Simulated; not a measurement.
# RbCd4As3, PBEsol with spin-orbit coupling: a self-consistent calculation at fixed positions

Program: an electronic-structure code (development build), plane waves with its own PAW datasets. The cell is strained, with displaced atoms. It was generated, and needn't be a real material.

## Input

Lengths are in Å, energies in eV and positions fractional. Keys for the starting density, mixing and convergence are left out.

```yaml
crystal:
  lattice:
    - [4.537384, 0.000288, -0.003343]
    - [-2.268442, 3.922044, 0.001946]
    - [-2.277809, 1.308123, 12.480767]
  atoms:
    - { symbol: Rb, position: [0.453634, 0.491014, 0.493168] }
    - { symbol: Cd, position: [0.08667, 0.930649, 0.271805] }
    - { symbol: Cd, position: [0.942852, 0.103943, 0.742105] }
    - { symbol: Cd, position: [0.336049, 0.679953, 0.907187] }
    - { symbol: Cd, position: [0.69378, 0.296768, 0.083299] }
    - { symbol: As, position: [0.170633, 0.746315, 0.696768] }
    - { symbol: As, position: [0.784175, 0.252827, 0.30181] }
    - { symbol: As, position: [0.998248, 0.059998, 0.986839] }
kpoints:
  mp_grid: { grid: [5, 5, 2], shift: [0.0, 0.5, 0.0] }
magnetization:
  noncollinear: true
  spin_orbit: true
scf:
  occupations: { method: fermi_dirac }
hamiltonian:
  pseudopotentials: { kind: paw_fr }
  xc: pbesol
basis:
  ecutwfc: 420
```

## Result

- Free energy: -50404.9543 eV per cell, -6300.6193 eV per atom (its zero depends on the PAW datasets)
- Energy extrapolated to zero smearing: -50404.9468 eV per cell
- Valence electrons: 134
- k-points at the start of the run: 26
- Spin: spinor wavefunctions, with every site's spin moment under 0.01 μB

Electrons near each atom are the smooth valence density's integral over a sphere (radii in Å: Rb 1.40, Cd 1.40, As 1.40). The spheres may overlap, only waves up to 11 Å⁻¹ are summed, and the values aren't ionic charges.

| Atom | Electrons |
|---|---|
| Rb 1 | 7.46 |
| Cd 2 | 18.76 |
| Cd 3 | 18.80 |
| Cd 4 | 18.77 |
| Cd 5 | 18.67 |
| As 6 | 14.10 |
| As 7 | 14.08 |
| As 8 | 14.05 |

Long-wave Fourier components of the smooth valence density, as its integral over the cell times exp(-iG·r), in electrons:

| h k l | d, Å | Re | Im |
|---|---|---|---|
| 0 0 1 | 12.479 | 26.1 | 1.97 |
| 0 0 2 | 6.239 | -20.1 | 6.66 |
| 0 0 3 | 4.160 | 32.1 | 1.04 |
| 1 -1 -1 | 3.907 | 23.8 | 5.16 |
| 1 0 0 | 3.906 | 29.0 | -1.60 |
| 0 1 0 | 3.901 | 20.2 | -8.32 |
| 1 0 -1 | 3.845 | -21.1 | 0.00 |
| 1 -1 0 | 3.843 | -9.90 | 6.39 |
| 0 1 1 | 3.839 | -16.5 | -7.56 |
| 1 -1 -2 | 3.623 | 26.7 | 1.60 |
| 1 0 1 | 3.620 | 21.1 | 7.19 |
| 0 1 -1 | 3.617 | 24.4 | -3.59 |
| 1 0 -2 | 3.480 | -44.7 | 2.78 |
| 1 -1 1 | 3.476 | -35.5 | 10.2 |

This state isn't known to be the ground state.
